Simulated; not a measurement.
# IrO3Ca2, a composed functional: a self-consistent calculation at fixed positions

Program: an electronic-structure code (development build), plane waves with its own PAW datasets. The cell is a known structure type with other elements put in, at an estimated volume. It was generated, and needn't be a real material.

## Input

Lengths are in Å, energies in eV and positions fractional. Keys for the starting density, mixing and convergence are left out.

```yaml
crystal:
  lattice:
    - [2.48303686, 2.34141765, 0.0]
    - [2.48303686, -2.34141765, 0.0]
    - [1.57735199, 0.0, -11.02785836]
  atoms:
    - { symbol: Ir, position: [0.702, 0.702, 0.495] }
    - { symbol: O, position: [0.183, 0.183, 0.503] }
    - { symbol: O, position: [0.837, 0.837, 0.323] }
    - { symbol: Ca, position: [0.312, 0.312, 0.273] }
    - { symbol: Ca, position: [0.182, 0.182, 0.719] }
    - { symbol: O, position: [0.718, 0.718, 0.662] }
kpoints:
  mp_grid: { grid: [5, 5, 2], shift: [0.5, 0.5, 0.0] }
magnetization:
  spin_polarized: false
scf:
  occupations: { method: fermi_dirac }
  lower_state_search: "off"
hamiltonian:
  pseudopotentials: { kind: paw }
  xc:
    exchange: { pbe: { weight: 1.0, kappa: 0.479, mu: 0.1522 } }
    correlation: lda
basis:
  ecutwfc: 420
```

## Result

- Free energy: -17252.7128 eV per cell, -2875.4521 eV per atom (its zero depends on the PAW datasets)
- Energy extrapolated to zero smearing: -17252.6171 eV per cell
- Valence electrons: 55
- k-points at the start of the run: 18
- Spin: not polarised

Electrons near each atom are the smooth valence density's integral over a sphere (radii in Å: Ir 1.40, O 0.95, Ca 1.40). The spheres may overlap, only waves up to 11 Å⁻¹ are summed, and the values aren't ionic charges.

| Atom | Electrons |
|---|---|
| Ir 1 | 16.12 |
| O 2 | 5.51 |
| O 3 | 5.72 |
| Ca 4 | 8.50 |
| Ca 5 | 8.50 |
| O 6 | 5.74 |

Long-wave Fourier components of the smooth valence density, as its integral over the cell times exp(-iG·r), in electrons:

| h k l | d, Å | Re | Im |
|---|---|---|---|
| 0 0 1 | 11.028 | -31.1 | -0.75 |
| 0 0 2 | 5.514 | -1.18 | -0.62 |
| 0 0 3 | 3.676 | 0.02 | 1.11 |
| 0 1 0 | 3.391 | 0.44 | 3.73 |
| 1 0 0 | 3.391 | 0.44 | 3.73 |
| 0 1 1 | 3.334 | 0.49 | -6.55 |
| 1 0 1 | 3.334 | 0.49 | -6.55 |
| 0 1 -1 | 3.156 | 0.52 | -9.62 |
| 1 0 -1 | 3.156 | 0.52 | -9.62 |
| 0 1 2 | 3.023 | -2.59 | 11.6 |
| 1 0 2 | 3.023 | -2.59 | 11.6 |
| 0 1 -2 | 2.770 | -1.84 | 8.95 |
| 1 0 -2 | 2.770 | -1.84 | 8.95 |
| 0 0 4 | 2.757 | 18.0 | 1.01 |

This state isn't known to be the ground state.
